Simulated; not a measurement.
# P2In2Tm4, a composed functional +U: a self-consistent calculation at fixed positions

Program: an electronic-structure code (development build), plane waves with its own PAW datasets. The cell is a known structure type with other elements put in, at an estimated volume. It was generated, and needn't be a real material.

## Input

Lengths are in Å, energies in eV and positions fractional. Keys for the starting density, mixing and convergence are left out.

```yaml
crystal:
  lattice:
    - [4.59301263, 3.60120719, 0.0]
    - [4.59301263, -3.60120719, 0.0]
    - [0.0, 0.0, -5.58294672]
  atoms:
    - { symbol: P, position: [0.24794, 0.75206, 0.75] }
    - { symbol: P, position: [0.75206, 0.24794, 0.25] }
    - { symbol: In, position: [0.5, 0.5, 0.0] }
    - { symbol: In, position: [0.5, 0.5, 0.5] }
    - { symbol: Tm, position: [0.69043, 0.96835, 0.75] }
    - { symbol: Tm, position: [0.30957, 0.03165, 0.25] }
    - { symbol: Tm, position: [0.96835, 0.69043, 0.25] }
    - { symbol: Tm, position: [0.03165, 0.30957, 0.75] }
kpoints:
  mp_grid: { grid: [3, 3, 3], shift: [0.0, 0.0, 0.5] }
magnetization:
  spin_polarized: false
scf:
  occupations: { method: methfessel_paxton, width: 0.0141 }
hamiltonian:
  pseudopotentials: { kind: paw }
  xc: { exchange: r2scan, correlation: pbesol }
  hubbard:
    projectors: all-electron-ortho-atomic
    sites: [{ species: Tm, l: f, u: 6.48, j: 0.49 }]
basis:
  ecutwfc: 500
```

## Result

- Free energy: -64491.8035 eV per cell, -8061.4754 eV per atom (its zero depends on the PAW datasets)
- Energy extrapolated to zero smearing: -64491.8037 eV per cell
- Valence electrons: 128
- k-points at the start of the run: 14 (the crystal's symmetry wasn't imposed)
- Spin: not polarised

Electrons near each atom are the smooth valence density's integral over a sphere (radii in Å: P 1.39, In 1.40, Tm 1.40). The spheres may overlap, only waves up to 11 Å⁻¹ are summed, and the values aren't ionic charges.

| Atom | Electrons |
|---|---|
| P 1 | 4.87 |
| P 2 | 4.87 |
| In 3 | 11.92 |
| In 4 | 11.92 |
| Tm 5 | 20.84 |
| Tm 6 | 20.84 |
| Tm 7 | 20.84 |
| Tm 8 | 20.84 |

Eigenvalues of the Hubbard occupation matrices (for one spin):

- Tm 5 4f: 0.35 1.00 1.00 1.00 1.00 1.00 1.00
- Tm 6 4f: 0.35 1.00 1.00 1.00 1.00 1.00 1.00
- Tm 7 4f: 0.35 1.00 1.00 1.00 1.00 1.00 1.00
- Tm 8 4f: 0.35 1.00 1.00 1.00 1.00 1.00 1.00

Long-wave Fourier components of the smooth valence density, as its integral over the cell times exp(-iG·r), in electrons:

| h k l | d, Å | Re | Im |
|---|---|---|---|
| 1 0 0 | 5.668 | 3.04 | 0.00 |
| 0 1 0 | 5.668 | 3.04 | 0.00 |
| 1 1 0 | 4.593 | -14.7 | 0.00 |
| 1 0 1 | 3.977 | -20.7 | 0.00 |
| 1 0 -1 | 3.977 | 20.7 | 0.00 |
| 0 1 1 | 3.977 | 20.7 | 0.00 |
| 0 1 -1 | 3.977 | -20.7 | 0.00 |
| 1 -1 0 | 3.601 | 0.61 | 0.00 |
| 1 -1 1 | 3.026 | -62.0 | 0.00 |
| 1 -1 -1 | 3.026 | 62.0 | 0.00 |
| 2 0 0 | 2.834 | 16.9 | 0.00 |
| 0 2 0 | 2.834 | 16.9 | 0.00 |
| 1 2 0 | 2.818 | -52.9 | 0.00 |
| 2 1 0 | 2.818 | -52.9 | 0.00 |

This state isn't known to be the ground state.
